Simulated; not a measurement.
# Cu8Ba2S6, r2SCAN: a self-consistent calculation at fixed positions

Program: an electronic-structure code (development build), plane waves with its own PAW datasets. The cell is a slab in vacuum. It was generated, and needn't be a real material.

## Input

Lengths are in Å, energies in eV and positions fractional. Keys for the starting density, mixing and convergence are left out.

```yaml
crystal:
  lattice:
    - [7.133304, 0.0, 0.0]
    - [1.072217, 3.752455, 0.0]
    - [0.0, 0.0, 26.09149744]
  atoms:
    - { symbol: Cu, position: [0.793569, 0.106671, 0.38328521], spin: 1.0 }
    - { symbol: Cu, position: [0.246202, 0.944173, 0.58626945], spin: 1.0 }
    - { symbol: Cu, position: [0.2244, 0.892797, 0.36193955], spin: 1.0 }
    - { symbol: Cu, position: [0.809745, 0.129625, 0.55945347], spin: 1.0 }
    - { symbol: Ba, position: [0.532463, 0.286646, 0.67422337], spin: 0.0 }
    - { symbol: Ba, position: [0.509573, 0.75715, 0.47313185], spin: 0.0 }
    - { symbol: S, position: [0.884813, 0.068167, 0.47544764], spin: 0.0 }
    - { symbol: S, position: [0.173167, 0.990368, 0.67328852], spin: 0.0 }
    - { symbol: S, position: [0.69675, 0.654955, 0.35421999], spin: 0.0 }
    - { symbol: S, position: [0.326749, 0.369744, 0.55049838], spin: 0.0 }
    - { symbol: S, position: [0.317384, 0.342709, 0.40018989], spin: 0.0 }
    - { symbol: S, position: [0.722496, 0.684662, 0.59912088], spin: 0.0 }
    - { symbol: Cu, position: [0.996792, 0.501966, 0.32577663], spin: 1.0 }
    - { symbol: Cu, position: [0.01677, 0.515476, 0.52072749], spin: 1.0 }
    - { symbol: Cu, position: [0.007668, 0.504152, 0.42517394], spin: 1.0 }
    - { symbol: Cu, position: [0.039983, 0.505541, 0.62164949], spin: 1.0 }
kpoints:
  mp_grid: { grid: [3, 5, 1], shift: [0.0, 0.0, 0.0] }
magnetization:
  spin_polarized: true
scf:
  occupations: { method: fermi_dirac }
hamiltonian:
  pseudopotentials: { kind: paw }
  xc: r2scan
efield:
  axis: 3
  dipole_correction: true
basis:
  ecutwfc: 500
```

## Result

- Free energy: -70422.4923 eV per cell, -4401.4058 eV per atom (its zero depends on the PAW datasets)
- Energy extrapolated to zero smearing: -70422.4500 eV per cell
- Valence electrons: 208
- k-points at the start of the run: 8
- Spin: collinear, with every site's spin moment under 0.01 μB

Electrons near each atom are the smooth valence density's integral over a sphere (radii in Å: Cu 1.40, Ba 1.40, S 1.32). The spheres may overlap, only waves up to 11 Å⁻¹ are summed, and the values aren't ionic charges.

| Atom | Electrons |
|---|---|
| Cu 1 | 18.79 |
| Cu 2 | 18.91 |
| Cu 3 | 18.50 |
| Cu 4 | 18.81 |
| Ba 5 | 7.38 |
| Ba 6 | 7.42 |
| S 7 | 5.53 |
| S 8 | 5.34 |
| S 9 | 5.49 |
| S 10 | 5.59 |
| S 11 | 5.49 |
| S 12 | 5.50 |
| Cu 13 | 18.40 |
| Cu 14 | 18.71 |
| Cu 15 | 18.69 |
| Cu 16 | 18.61 |

Long-wave Fourier components of the smooth valence density, as its integral over the cell times exp(-iG·r), in electrons:

| h k l | d, Å | Re | Im |
|---|---|---|---|
| 0 0 1 | 26.091 | -160 | -11.7 |
| 0 0 2 | 13.046 | 52.8 | 9.19 |
| 0 0 3 | 8.697 | 36.7 | 9.83 |
| 1 0 0 | 6.859 | 69.5 | -7.15 |
| 1 0 1 | 6.633 | -46.6 | -11.9 |
| 1 0 -1 | 6.633 | -61.8 | 17.5 |
| 0 0 4 | 6.523 | -61.9 | -32.5 |
| 1 0 2 | 6.071 | 9.31 | 17.4 |
| 1 0 -2 | 6.071 | 30.2 | -4.58 |
| 1 0 3 | 5.386 | 17.4 | -5.46 |
| 1 0 -3 | 5.386 | 1.25 | -20.2 |
| 0 0 5 | 5.218 | 36.3 | 40.8 |
| 1 0 4 | 4.727 | -20.3 | -7.69 |
| 1 0 -4 | 4.727 | -14.2 | 31.3 |

This state isn't known to be the ground state.
